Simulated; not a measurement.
# Br6Cu6, a composed functional: a self-consistent calculation at fixed positions

Program: an electronic-structure code (development build), plane waves with its own PAW datasets. The cell is a slab in vacuum. It was generated, and needn't be a real material.

## Input

Lengths are in Å, energies in eV and positions fractional. Keys for the starting density, mixing and convergence are left out.

```yaml
crystal:
  lattice:
    - [3.995566, 0.0, 0.0]
    - [1.999916, 3.460556, 0.0]
    - [0.0, 0.0, 30.128192]
  atoms:
    - { symbol: Br, position: [0.109172, 0.119888, 0.042973] }
    - { symbol: Br, position: [0.377472, 0.505424, 0.151248] }
    - { symbol: Br, position: [0.785361, 0.774697, 0.259704] }
    - { symbol: Br, position: [0.089426, 0.089062, 0.360568] }
    - { symbol: Br, position: [0.472479, 0.45817, 0.465497] }
    - { symbol: Br, position: [0.729636, 0.820563, 0.570293] }
    - { symbol: Cu, position: [0.477374, 0.475172, 0.060701] }
    - { symbol: Cu, position: [0.784455, 0.803826, 0.171619] }
    - { symbol: Cu, position: [0.175975, 0.115692, 0.287784] }
    - { symbol: Cu, position: [0.445822, 0.473517, 0.386745] }
    - { symbol: Cu, position: [0.805183, 0.790543, 0.498029] }
    - { symbol: Cu, position: [0.036369, 0.16664, 0.615562] }
kpoints:
  mp_grid: { grid: [5, 5, 1], shift: [0.0, 0.0, 0.0] }
magnetization:
  spin_polarized: false
scf:
  occupations: { method: fermi_dirac }
  lower_state_search: "off"
hamiltonian:
  pseudopotentials: { kind: paw }
  xc: { exchange: r2scan, correlation: pbe }
basis:
  ecutwfc: 500
```

## Result

- Free energy: -56540.0147 eV per cell, -4711.6679 eV per atom (its zero depends on the PAW datasets)
- Energy extrapolated to zero smearing: -56539.9735 eV per cell
- Valence electrons: 156
- k-points at the start of the run: 13
- Spin: not polarised

Electrons near each atom are the smooth valence density's integral over a sphere (radii in Å: Br 1.40, Cu 1.40). The spheres may overlap, only waves up to 11 Å⁻¹ are summed, and the values aren't ionic charges.

| Atom | Electrons |
|---|---|
| Br 1 | 6.29 |
| Br 2 | 6.36 |
| Br 3 | 6.27 |
| Br 4 | 6.38 |
| Br 5 | 6.28 |
| Br 6 | 6.27 |
| Cu 7 | 18.51 |
| Cu 8 | 18.55 |
| Cu 9 | 18.69 |
| Cu 10 | 18.57 |
| Cu 11 | 18.55 |
| Cu 12 | 17.98 |

Long-wave Fourier components of the smooth valence density, as its integral over the cell times exp(-iG·r), in electrons:

| h k l | d, Å | Re | Im |
|---|---|---|---|
| 0 0 1 | 30.128 | -32.5 | -60.5 |
| 0 0 2 | 15.064 | 16.4 | -24.4 |
| 0 0 3 | 10.043 | 1.61 | -3.20 |
| 0 0 4 | 7.532 | -11.4 | -20.8 |
| 0 0 5 | 6.026 | 5.33 | -12.0 |
| 0 0 6 | 5.021 | 5.48 | 0.38 |
| 0 0 7 | 4.304 | -15.5 | -31.0 |
| 0 0 8 | 3.766 | 12.0 | -28.7 |
| 1 1 0 | 3.461 | 4.12 | -1.24 |
| 0 1 0 | 3.461 | -1.52 | 2.55 |
| 1 0 0 | 3.459 | 0.75 | 4.69 |
| 1 1 1 | 3.439 | 17.5 | 7.61 |
| 1 1 -1 | 3.439 | -0.16 | 3.67 |
| 0 1 1 | 3.438 | -2.78 | 6.44 |

This state isn't known to be the ground state.
